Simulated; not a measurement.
# ReTmO6BaK, r2SCAN: a self-consistent calculation at fixed positions

Program: an electronic-structure code (development build), plane waves with its own PAW datasets. The cell is a crystal's, with a point defect. It was generated, and needn't be a real material.

## Input

Lengths are in Å, energies in eV and positions fractional. Keys for the starting density, mixing and convergence are left out.

```yaml
crystal:
  lattice:
    - [-0.000109, 4.10774, 4.114694]
    - [4.047255, 0.015418, 4.099166]
    - [4.046001, 4.090959, 0.016672]
  atoms:
    - { symbol: Re, position: [0.004657, 0.034731, 0.99407] }
    - { symbol: Tm, position: [0.509715, 0.504479, 0.487356] }
    - { symbol: O, position: [0.738394, 0.251253, 0.244547] }
    - { symbol: O, position: [0.244115, 0.735042, 0.246768] }
    - { symbol: O, position: [0.274231, 0.739063, 0.743378] }
    - { symbol: O, position: [0.760176, 0.254234, 0.753172] }
    - { symbol: O, position: [0.242967, 0.261331, 0.757029] }
    - { symbol: O, position: [0.758468, 0.769164, 0.209503] }
    - { symbol: Ba, position: [0.249061, 0.250134, 0.259916] }
    - { symbol: K, position: [0.744425, 0.733969, 0.726835] }
kpoints:
  mp_grid: { grid: [4, 4, 4], shift: [0.5, 0.5, 0.0] }
magnetization:
  spin_polarized: false
scf:
  occupations: { method: fermi_dirac }
  lower_state_search: standard
hamiltonian:
  pseudopotentials: { kind: paw }
  xc: r2scan
basis:
  ecutwfc: 500
```

## Result

- Free energy: -34729.1601 eV per cell, -3472.9160 eV per atom (its zero depends on the PAW datasets)
- Energy extrapolated to zero smearing: -34729.0083 eV per cell
- Valence electrons: 93
- k-points at the start of the run: 32
- Spin: not polarised

Electrons near each atom are the smooth valence density's integral over a sphere (radii in Å: Re 1.40, Tm 1.40, O 0.95, Ba 1.40, K 1.40). The spheres may overlap, only waves up to 11 Å⁻¹ are summed, and the values aren't ionic charges.

| Atom | Electrons |
|---|---|
| Re 1 | 13.96 |
| Tm 2 | 21.73 |
| O 3 | 5.80 |
| O 4 | 5.72 |
| O 5 | 5.71 |
| O 6 | 5.73 |
| O 7 | 5.77 |
| O 8 | 5.70 |
| Ba 9 | 7.40 |
| K 10 | 7.92 |

Long-wave Fourier components of the smooth valence density, as its integral over the cell times exp(-iG·r), in electrons:

| h k l | d, Å | Re | Im |
|---|---|---|---|
| 1 0 0 | 4.722 | -8.30 | 1.57 |
| 1 1 1 | 4.722 | -4.62 | -2.36 |
| 0 1 0 | 4.699 | -9.73 | -1.06 |
| 0 0 1 | 4.697 | -7.50 | -0.27 |
| 1 1 0 | 4.098 | 26.9 | -3.86 |
| 1 0 1 | 4.091 | 27.2 | 0.76 |
| 0 1 1 | 4.047 | 27.0 | -2.37 |
| 2 1 1 | 2.907 | 21.9 | -1.73 |
| 0 1 -1 | 2.884 | 22.2 | -2.23 |
| 1 2 1 | 2.880 | 21.0 | -1.40 |
| 1 0 -1 | 2.879 | 22.3 | -1.46 |
| 1 -1 0 | 2.878 | 22.1 | 2.47 |
| 1 1 2 | 2.877 | 21.4 | 1.56 |
| 2 2 1 | 2.474 | -6.85 | 0.10 |

This state isn't known to be the ground state.
